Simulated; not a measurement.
# Cu2C2O6, RPBE: a self-consistent calculation at fixed positions

Program: an electronic-structure code (development build), plane waves with its own PAW datasets. The cell is strained, with displaced atoms. It was generated, and needn't be a real material.

## Input

Lengths are in Å, energies in eV and positions fractional. Keys for the starting density, mixing and convergence are left out.

```yaml
crystal:
  lattice:
    - [4.845782, 0.201643, -0.086555]
    - [-2.248263, 4.00518, 0.079661]
    - [-0.209543, -2.69213, 5.003711]
  atoms:
    - { symbol: Cu, position: [0.98639, 0.001291, 0.99308] }
    - { symbol: Cu, position: [0.51619, 0.004326, 0.490142] }
    - { symbol: C, position: [0.259843, 0.497042, 0.743077] }
    - { symbol: C, position: [0.751513, 0.511408, 0.262668] }
    - { symbol: O, position: [0.514812, 0.500763, 0.743376] }
    - { symbol: O, position: [0.252724, 0.781378, 0.757111] }
    - { symbol: O, position: [0.976666, 0.227485, 0.753941] }
    - { symbol: O, position: [0.47984, 0.497075, 0.251949] }
    - { symbol: O, position: [0.746573, 0.221027, 0.24937] }
    - { symbol: O, position: [0.019333, 0.774794, 0.255704] }
kpoints:
  mp_grid: { grid: [4, 5, 4], shift: [0.0, 0.0, 0.0] }
magnetization:
  spin_polarized: false
scf:
  occupations: { method: tetrahedron }
  lower_state_search: "off"
hamiltonian:
  pseudopotentials: { kind: paw }
  xc: rpbe
basis:
  ecutwfc: 420
```

## Result

- Free energy: -17174.6729 eV per cell, -1717.4673 eV per atom (its zero depends on the PAW datasets)
- Valence electrons: 82
- k-points at the start of the run: 42
- Spin: not polarised

Electrons near each atom are the smooth valence density's integral over a sphere (radii in Å: Cu 1.40, C 1.06, O 0.95). The spheres may overlap, only waves up to 11 Å⁻¹ are summed, and the values aren't ionic charges.

| Atom | Electrons |
|---|---|
| Cu 1 | 18.34 |
| Cu 2 | 18.31 |
| C 3 | 5.78 |
| C 4 | 5.75 |
| O 5 | 6.02 |
| O 6 | 5.90 |
| O 7 | 5.81 |
| O 8 | 5.93 |
| O 9 | 5.92 |
| O 10 | 5.87 |

Long-wave Fourier components of the smooth valence density, as its integral over the cell times exp(-iG·r), in electrons:

| h k l | d, Å | Re | Im |
|---|---|---|---|
| 0 0 1 | 5.025 | -0.44 | -0.31 |
| 1 0 0 | 4.131 | -0.33 | 2.97 |
| 0 1 -1 | 3.931 | 0.47 | 0.47 |
| 1 -1 0 | 3.920 | 0.56 | 2.68 |
| 1 0 -1 | 3.788 | 19.0 | -1.99 |
| 0 1 0 | 3.629 | 19.8 | -0.50 |
| 1 -1 1 | 3.485 | 18.3 | 2.11 |
| 1 0 1 | 2.809 | 38.2 | 0.88 |
| 1 -1 -1 | 2.806 | 37.3 | -0.81 |
| 0 1 -2 | 2.745 | 37.2 | -3.68 |
| 0 0 2 | 2.512 | -0.12 | 3.48 |
| 1 0 -2 | 2.500 | 0.62 | 2.28 |
| 1 1 -1 | 2.467 | 19.2 | -2.51 |
| 0 1 1 | 2.451 | 0.45 | -0.09 |

This state isn't known to be the ground state.
